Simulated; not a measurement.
# Ho2Br2I4H4, PBEsol: a self-consistent calculation at fixed positions

Program: an electronic-structure code (development build), plane waves with its own PAW datasets. The cell is a known structure type with other elements put in, at an estimated volume. It was generated, and needn't be a real material.

## Input

Lengths are in Å, energies in eV and positions fractional. Keys for the starting density, mixing and convergence are left out.

```yaml
crystal:
  lattice:
    - [7.831737, 0.0, 0.0]
    - [0.0, 4.565887, 0.0]
    - [-2.44524, 0.0, 7.972644]
  atoms:
    - { symbol: Ho, position: [0.28667, 0.25, 0.11399] }
    - { symbol: Ho, position: [0.71333, 0.75, 0.88601] }
    - { symbol: Br, position: [0.233, 0.75, 0.4283] }
    - { symbol: Br, position: [0.767, 0.25, 0.5717] }
    - { symbol: I, position: [0.1046, 0.75, 0.9101] }
    - { symbol: I, position: [0.8954, 0.25, 0.0899] }
    - { symbol: H, position: [0.1276, 0.75, 0.7698] }
    - { symbol: H, position: [0.8724, 0.25, 0.2302] }
    - { symbol: I, position: [0.5498, 0.75, 0.163] }
    - { symbol: I, position: [0.4502, 0.25, 0.837] }
    - { symbol: H, position: [0.6611, 0.75, 0.303] }
    - { symbol: H, position: [0.3389, 0.25, 0.697] }
kpoints:
  mp_grid: { grid: [3, 4, 3], shift: [0.5, 0.5, 0.5] }
magnetization:
  spin_polarized: false
scf:
  occupations: { method: fermi_dirac }
  lower_state_search: "off"
hamiltonian:
  pseudopotentials: { kind: paw }
  xc: pbesol
basis:
  ecutwfc: 420
```

## Result

- Free energy: -57665.2372 eV per cell, -4805.4364 eV per atom (its zero depends on the PAW datasets)
- Energy extrapolated to zero smearing: -57664.6073 eV per cell
- Valence electrons: 128
- k-points at the start of the run: 10
- Spin: not polarised

Electrons near each atom are the smooth valence density's integral over a sphere (radii in Å: Ho 1.40, Br 1.40, I 1.40, H 0.66). The spheres may overlap, only waves up to 11 Å⁻¹ are summed, and the values aren't ionic charges.

| Atom | Electrons |
|---|---|
| Ho 1 | 19.17 |
| Ho 2 | 19.17 |
| Br 3 | 6.00 |
| Br 4 | 6.00 |
| I 5 | 15.68 |
| I 6 | 15.68 |
| H 7 | 1.10 |
| H 8 | 1.10 |
| I 9 | 15.66 |
| I 10 | 15.66 |
| H 11 | 1.09 |
| H 12 | 1.09 |

Long-wave Fourier components of the smooth valence density, as its integral over the cell times exp(-iG·r), in electrons:

| h k l | d, Å | Re | Im |
|---|---|---|---|
| 0 0 1 | 7.973 | 59.9 | 0.00 |
| 1 0 0 | 7.487 | -12.0 | 0.00 |
| 1 0 -1 | 6.489 | 6.89 | 0.00 |
| 1 0 1 | 4.801 | -9.97 | 0.00 |
| 1 0 -2 | 4.045 | 22.5 | 0.00 |
| 0 0 2 | 3.986 | 6.97 | 0.00 |
| 0 1 1 | 3.962 | -9.34 | 0.00 |
| 0 1 -1 | 3.962 | 9.34 | 0.00 |
| 1 1 0 | 3.898 | -15.2 | 0.00 |
| 1 -1 0 | 3.898 | 15.2 | 0.00 |
| 2 0 -1 | 3.851 | -7.49 | 0.00 |
| 2 0 0 | 3.744 | -11.0 | 0.00 |
| 1 1 -1 | 3.734 | 4.71 | 0.00 |
| 1 -1 -1 | 3.734 | -4.71 | 0.00 |

This state isn't known to be the ground state.
